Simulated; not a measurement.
# In2Ca4Al2, a composed functional: a self-consistent calculation at fixed positions

Program: an electronic-structure code (development build), plane waves with its own PAW datasets. The cell is a known structure type with other elements put in, at an estimated volume, with no exact symmetry. It was generated, and needn't be a real material.

## Input

Lengths are in Å, energies in eV and positions fractional. Keys for the starting density, mixing and convergence are left out.

```yaml
crystal:
  lattice:
    - [3.6834231, 0.0214461, 0.06885973]
    - [1.78037128, -10.33223752, 0.18427364]
    - [-0.09687486, 0.07370584, -5.07932562]
  atoms:
    - { symbol: In, position: [0.021117, 0.92185, 0.744502] }
    - { symbol: In, position: [0.97425, 0.087632, 0.243192] }
    - { symbol: Ca, position: [0.219017, 0.561766, 0.739923] }
    - { symbol: Ca, position: [0.761145, 0.434612, 0.244487] }
    - { symbol: Al, position: [0.812711, 0.395422, 0.761624] }
    - { symbol: Al, position: [0.200822, 0.598709, 0.250964] }
    - { symbol: Ca, position: [0.386008, 0.239393, 0.750497] }
    - { symbol: Ca, position: [0.627177, 0.758231, 0.249197] }
kpoints:
  mp_grid: { grid: [5, 2, 4], shift: [0.0, 0.0, 0.0] }
magnetization:
  spin_polarized: false
scf:
  occupations: { method: cold, width: 0.0477 }
  lower_state_search: "off"
hamiltonian:
  pseudopotentials: { kind: paw }
  xc: { exchange: { rpbe: 0.66, slater: 0.34 }, correlation: pbesol }
basis:
  ecutwfc: 420
```

## Result

- Free energy: -19344.9667 eV per cell, -2418.1208 eV per atom (its zero depends on the PAW datasets)
- Energy extrapolated to zero smearing: -19344.9663 eV per cell
- Valence electrons: 72
- k-points at the start of the run: 22
- Spin: not polarised

Electrons near each atom are the smooth valence density's integral over a sphere (radii in Å: In 1.40, Ca 1.40, Al 1.40). The spheres may overlap, only waves up to 11 Å⁻¹ are summed, and the values aren't ionic charges.

| Atom | Electrons |
|---|---|
| In 1 | 11.37 |
| In 2 | 11.38 |
| Ca 3 | 8.94 |
| Ca 4 | 8.96 |
| Al 5 | 2.56 |
| Al 6 | 2.56 |
| Ca 7 | 8.71 |
| Ca 8 | 8.69 |

Long-wave Fourier components of the smooth valence density, as its integral over the cell times exp(-iG·r), in electrons:

| h k l | d, Å | Re | Im |
|---|---|---|---|
| 0 1 0 | 10.339 | 0.81 | -0.91 |
| 0 2 0 | 5.170 | 7.21 | -0.57 |
| 0 0 1 | 5.075 | 0.04 | -0.01 |
| 0 1 -1 | 4.609 | -0.83 | -1.17 |
| 0 1 1 | 4.504 | 1.11 | -0.35 |
| 0 2 -1 | 3.676 | 6.22 | -1.08 |
| 1 0 0 | 3.632 | 10.5 | 0.71 |
| 1 1 0 | 3.616 | 10.9 | 0.30 |
| 0 2 1 | 3.570 | -6.33 | 1.00 |
| 0 3 0 | 3.446 | -6.04 | -0.18 |
| 1 -1 0 | 3.264 | 13.1 | -0.02 |
| 1 2 0 | 3.230 | 9.14 | -1.25 |
| 1 1 -1 | 3.006 | 23.1 | -0.33 |
| 1 0 -1 | 3.000 | -20.1 | 0.23 |

This state isn't known to be the ground state.
